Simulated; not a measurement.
# Fe3SbSe4, LDA +U with spin-orbit coupling: a self-consistent calculation at fixed positions

Program: an electronic-structure code (development build), plane waves with its own PAW datasets. The cell is a known structure type with other elements put in, at an estimated volume. It was generated, and needn't be a real material.

## Input

Lengths are in Å, energies in eV and positions fractional. Keys for the starting density, mixing and convergence are left out.

```yaml
crystal:
  lattice:
    - [0.0, 5.58539, 0.0]
    - [5.58539, 0.0, 0.0]
    - [2.792695, 2.792695, -5.564768]
  atoms:
    - { symbol: Fe, position: [0.5, 0.5, 0.0], spin: 4, spin_axis: [0.40926, 0.40926, -0.81549] }
    - { symbol: Sb, position: [0.0, 0.0, 0.0] }
    - { symbol: Se, position: [0.61081, 0.61081, 0.26258] }
    - { symbol: Se, position: [0.38919, 0.87339, 0.73742] }
    - { symbol: Se, position: [0.12661, 0.12661, 0.26258] }
    - { symbol: Se, position: [0.87339, 0.38919, 0.73742] }
    - { symbol: Fe, position: [0.75, 0.25, 0.5], spin: -4, spin_axis: [0.40926, 0.40926, -0.81549] }
    - { symbol: Fe, position: [0.25, 0.75, 0.5], spin: 4, spin_axis: [0.40926, 0.40926, -0.81549] }
kpoints:
  mp_grid: { grid: [4, 4, 3], shift: [0.5, 0.5, 0.5] }
magnetization:
  noncollinear: true
  spin_orbit: true
scf:
  occupations: { method: cold, width: 0.0505 }
hamiltonian:
  pseudopotentials: { kind: paw_fr }
  xc: lda
  hubbard:
    projectors: all-electron-ortho-atomic
    sites: [{ species: Fe, l: d, u: 7.45, j: 0.68 }]
basis:
  ecutwfc: 420
```

## Result

- Free energy: -41124.0779 eV per cell, -5140.5097 eV per atom (its zero depends on the PAW datasets)
- Energy extrapolated to zero smearing: -41124.0779 eV per cell
- Valence electrons: 127
- k-points at the start of the run: 48
- Spin: spinor wavefunctions
- Total spin moment of the cell: about (0.6, 0.0, 0.0) μB

Electrons near each atom are the smooth valence density's integral over a sphere (radii in Å: Fe 1.40, Sb 1.40, Se 1.40). The spheres may overlap, only waves up to 11 Å⁻¹ are summed, and the values aren't ionic charges. The spin moments are the program's own, under a smooth weight round each atom that overlaps its neighbours', so an atom can show some of a neighbour's spin and they needn't add up to the total.

| Atom | Electrons | Spin moment (x, y, z), μB |
|---|---|---|
| Fe 1 | 15.61 | 2.54, -0.23, 0.01 |
| Sb 2 | 13.23 | 0.01, 0.00, 0.00 |
| Se 3 | 15.24 | 0.00, 0.00, 0.00 |
| Se 4 | 15.24 | 0.00, 0.00, 0.00 |
| Se 5 | 15.24 | 0.00, 0.00, 0.00 |
| Se 6 | 15.24 | 0.00, 0.00, 0.00 |
| Fe 7 | 15.68 | -1.25, -2.24, -0.05 |
| Fe 8 | 15.68 | -0.79, 2.44, 0.05 |

Eigenvalues of the Hubbard occupation matrices (spin and orbital together):

- Fe 1 3d: 0.04 0.04 0.04 0.91 0.96 0.97 0.97 0.97 0.97 0.98
- Fe 7 3d: 0.05 0.05 0.05 0.90 0.95 0.95 0.97 0.97 0.98 0.98
- Fe 8 3d: 0.05 0.05 0.05 0.90 0.95 0.95 0.97 0.97 0.98 0.98

Long-wave Fourier components of the smooth valence density, as its integral over the cell times exp(-iG·r), in electrons:

| h k l | d, Å | Re | Im |
|---|---|---|---|
| 0 0 1 | 5.565 | -6.37 | 0.00 |
| 0 1 0 | 4.992 | -3.95 | 0.00 |
| 0 1 1 | 4.992 | -3.95 | 0.00 |
| 1 0 0 | 4.992 | -3.95 | 0.00 |
| 1 0 1 | 4.992 | -3.95 | 0.00 |
| 1 1 1 | 3.950 | -2.41 | 0.00 |
| 1 -1 0 | 3.950 | -2.41 | 0.00 |
| 1 1 0 | 3.221 | 45.0 | -45.3 |
| 1 1 2 | 3.221 | 45.0 | 45.3 |
| 1 -1 1 | 3.221 | 45.0 | -45.3 |
| 1 -1 -1 | 3.221 | 45.0 | 45.3 |
| 0 1 2 | 3.090 | -1.06 | 0.00 |
| 0 1 -1 | 3.090 | -1.06 | 0.00 |
| 1 0 2 | 3.090 | -1.06 | 0.00 |

This state isn't known to be the ground state.
